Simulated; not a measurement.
# Mo4C2Se2, PBE: a self-consistent calculation at fixed positions

Program: an electronic-structure code (development build), plane waves with its own PAW datasets. The cell is a known structure type with other elements put in, then strained and with its atoms displaced. It was generated, and needn't be a real material.

## Input

Lengths are in Å, energies in eV and positions fractional. Keys for the starting density, mixing and convergence are left out.

```yaml
crystal:
  lattice:
    - [1.703803, 2.990083, 0.026331]
    - [-1.674303, 2.973052, -0.018823]
    - [0.157548, 0.015125, 11.781786]
  atoms:
    - { symbol: Mo, position: [0.371114, 0.282118, 0.105828] }
    - { symbol: Mo, position: [0.664222, 0.695945, 0.596684] }
    - { symbol: Mo, position: [0.318868, 0.360421, 0.413276] }
    - { symbol: Mo, position: [0.695061, 0.654632, 0.914295] }
    - { symbol: C, position: [0.053895, 0.959673, 0.001723] }
    - { symbol: C, position: [0.034105, 0.969181, 0.494144] }
    - { symbol: Se, position: [0.657993, 0.679087, 0.249651] }
    - { symbol: Se, position: [0.347372, 0.345837, 0.745136] }
kpoints:
  mp_grid: { grid: [6, 6, 2], shift: [0.5, 0.0, 0.0] }
magnetization:
  spin_polarized: false
scf:
  occupations: { method: fermi_dirac }
  lower_state_search: "off"
hamiltonian:
  pseudopotentials: { kind: paw }
  xc: pbe
basis:
  ecutwfc: 420
```

## Result

- Free energy: -31262.9483 eV per cell, -3907.8685 eV per atom (its zero depends on the PAW datasets)
- Energy extrapolated to zero smearing: -31262.8086 eV per cell
- Valence electrons: 96
- k-points at the start of the run: 36
- Spin: not polarised

Electrons near each atom are the smooth valence density's integral over a sphere (radii in Å: Mo 1.40, C 1.06, Se 1.40). The spheres may overlap, only waves up to 11 Å⁻¹ are summed, and the values aren't ionic charges.

| Atom | Electrons |
|---|---|
| Mo 1 | 12.70 |
| Mo 2 | 12.70 |
| Mo 3 | 12.82 |
| Mo 4 | 12.64 |
| C 5 | 3.79 |
| C 6 | 3.89 |
| Se 7 | 15.32 |
| Se 8 | 15.24 |

Long-wave Fourier components of the smooth valence density, as its integral over the cell times exp(-iG·r), in electrons:

| h k l | d, Å | Re | Im |
|---|---|---|---|
| 0 0 1 | 11.779 | -0.85 | -0.88 |
| 0 0 2 | 5.889 | -3.48 | -2.44 |
| 0 0 3 | 3.926 | -0.33 | 0.17 |
| 1 1 0 | 2.981 | -21.7 | 1.76 |
| 1 0 0 | 2.951 | -22.4 | 0.17 |
| 0 0 4 | 2.945 | 5.31 | 5.81 |
| 0 1 0 | 2.926 | -19.1 | 2.04 |
| 1 1 1 | 2.892 | -5.87 | -0.86 |
| 1 1 -1 | 2.889 | 5.13 | -2.97 |
| 1 0 1 | 2.879 | 3.29 | 3.25 |
| 0 1 -1 | 2.854 | -2.40 | 0.80 |
| 1 0 -1 | 2.846 | -3.96 | 1.43 |
| 0 1 1 | 2.825 | 5.38 | -2.57 |
| 1 0 2 | 2.665 | 10.5 | 3.45 |

This state isn't known to be the ground state.
